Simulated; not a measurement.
# Sb2Na2Ti2O, PBE: a self-consistent calculation at fixed positions

Program: an electronic-structure code (development build), plane waves with its own PAW datasets. The cell is strained, with displaced atoms. It was generated, and needn't be a real material.

## Input

Lengths are in Å, energies in eV and positions fractional. Keys for the starting density, mixing and convergence are left out.

```yaml
crystal:
  lattice:
    - [0.101259, 4.169318, 0.027588]
    - [4.055285, 0.101259, 0.02615]
    - [2.026137, 2.080286, -8.401085]
  atoms:
    - { symbol: Sb, position: [0.158327, 0.094921, 0.782707] }
    - { symbol: Sb, position: [0.882315, 0.871906, 0.246651] }
    - { symbol: Na, position: [0.284537, 0.321461, 0.36767] }
    - { symbol: Na, position: [0.688135, 0.630349, 0.640948] }
    - { symbol: Ti, position: [0.501035, 0.986593, 0.992926], spin: 1, spin_axis: [-0.7807, -0.1764, 0.59949] }
    - { symbol: Ti, position: [0.980349, 0.517372, 0.986961], spin: 1, spin_axis: [-0.35318, -0.24218, 0.90366] }
    - { symbol: O, position: [0.530639, 0.482404, 0.000413] }
kpoints:
  mp_grid: { grid: [5, 5, 2], shift: [0.5, 0.0, 0.5] }
magnetization:
  noncollinear: true
  spin_orbit: false
scf:
  occupations: { method: fermi_dirac }
hamiltonian:
  pseudopotentials: { kind: paw }
  xc: pbe
basis:
  ecutwfc: 420
```

## Result

- Free energy: -21512.8913 eV per cell, -3073.2702 eV per atom (its zero depends on the PAW datasets)
- Energy extrapolated to zero smearing: -21512.8326 eV per cell
- Valence electrons: 78
- k-points at the start of the run: 25
- Spin: spinor wavefunctions, with every site's spin moment under 0.01 μB

Electrons near each atom are the smooth valence density's integral over a sphere (radii in Å: Sb 1.40, Na 1.40, Ti 1.40, O 0.95). The spheres may overlap, only waves up to 11 Å⁻¹ are summed, and the values aren't ionic charges.

| Atom | Electrons |
|---|---|
| Sb 1 | 13.44 |
| Sb 2 | 13.22 |
| Na 3 | 8.31 |
| Na 4 | 8.29 |
| Ti 5 | 11.24 |
| Ti 6 | 11.36 |
| O 7 | 5.76 |

Long-wave Fourier components of the smooth valence density, as its integral over the cell times exp(-iG·r), in electrons:

| h k l | d, Å | Re | Im |
|---|---|---|---|
| 0 0 1 | 8.427 | 20.0 | 1.38 |
| 0 0 2 | 4.213 | -0.71 | 6.42 |
| 1 0 0 | 4.056 | 4.74 | -0.10 |
| 1 0 1 | 4.032 | 4.94 | -1.96 |
| 0 1 0 | 3.950 | 3.41 | 1.63 |
| 0 1 1 | 3.928 | 7.01 | 0.60 |
| 1 0 -1 | 3.366 | -5.30 | 3.52 |
| 1 0 2 | 3.326 | 0.33 | 5.73 |
| 0 1 -1 | 3.305 | -1.48 | 1.62 |
| 0 1 2 | 3.267 | -3.84 | 2.61 |
| 1 1 1 | 2.978 | 20.4 | -1.26 |
| 1 -1 0 | 2.835 | 19.1 | -6.98 |
| 1 1 0 | 2.824 | -17.4 | -2.90 |
| 0 0 3 | 2.809 | 23.4 | 3.25 |

This state isn't known to be the ground state.
